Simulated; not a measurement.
# Ge2Br4, PBEsol: a self-consistent calculation at fixed positions

Program: an electronic-structure code (development build), plane waves with its own PAW datasets. The cell is a slab in vacuum. It was generated, and needn't be a real material.

## Input

Lengths are in Å, energies in eV and positions fractional. Keys for the starting density, mixing and convergence are left out.

```yaml
crystal:
  lattice:
    - [5.907683, 0.0, 0.0]
    - [-0.016172, 3.651433, 0.0]
    - [0.0, 0.0, 13.39946]
  atoms:
    - { symbol: Ge, position: [0.9829, 0.170184, 0.075611] }
    - { symbol: Ge, position: [0.986449, 0.653177, 0.31788] }
    - { symbol: Br, position: [0.218461, 0.651205, 0.155913] }
    - { symbol: Br, position: [0.22788, 0.158743, 0.392609] }
    - { symbol: Br, position: [0.736886, 0.664884, 0.160151] }
    - { symbol: Br, position: [0.725784, 0.172852, 0.392272] }
kpoints:
  mp_grid: { grid: [3, 5, 1], shift: [0.5, 0.5, 0.0] }
magnetization:
  spin_polarized: false
scf:
  occupations: { method: fermi_dirac, width: 0.028 }
  lower_state_search: "off"
hamiltonian:
  pseudopotentials: { kind: paw }
  xc: pbesol
basis:
  ecutwfc: 420
```

## Result

- Free energy: -19452.3629 eV per cell, -3242.0605 eV per atom (its zero depends on the PAW datasets)
- Energy extrapolated to zero smearing: -19452.3628 eV per cell
- Valence electrons: 56
- k-points at the start of the run: 8
- Spin: not polarised

Electrons near each atom are the smooth valence density's integral over a sphere (radii in Å: Ge 1.40, Br 1.40). The spheres may overlap, only waves up to 11 Å⁻¹ are summed, and the values aren't ionic charges.

| Atom | Electrons |
|---|---|
| Ge 1 | 12.72 |
| Ge 2 | 12.94 |
| Br 3 | 6.25 |
| Br 4 | 6.17 |
| Br 5 | 6.23 |
| Br 6 | 6.15 |

Long-wave Fourier components of the smooth valence density, as its integral over the cell times exp(-iG·r), in electrons:

| h k l | d, Å | Re | Im |
|---|---|---|---|
| 0 0 1 | 13.399 | 3.21 | -38.2 |
| 0 0 2 | 6.700 | -3.11 | 0.06 |
| 1 0 0 | 5.908 | 25.1 | 2.50 |
| 1 0 1 | 5.406 | 7.80 | -16.2 |
| 1 0 -1 | 5.406 | 4.39 | 17.5 |
| 0 0 3 | 4.466 | 7.65 | -18.0 |
| 1 0 2 | 4.431 | -0.81 | -1.43 |
| 1 0 -2 | 4.431 | -1.29 | 1.04 |
| 0 1 0 | 3.651 | -1.26 | -0.82 |
| 1 0 3 | 3.563 | 11.6 | -6.44 |
| 1 0 -3 | 3.563 | 10.4 | 8.26 |
| 0 1 1 | 3.523 | 6.54 | 0.90 |
| 0 1 -1 | 3.523 | -2.99 | -7.41 |
| 0 0 4 | 3.350 | -15.4 | -12.0 |

This state isn't known to be the ground state.
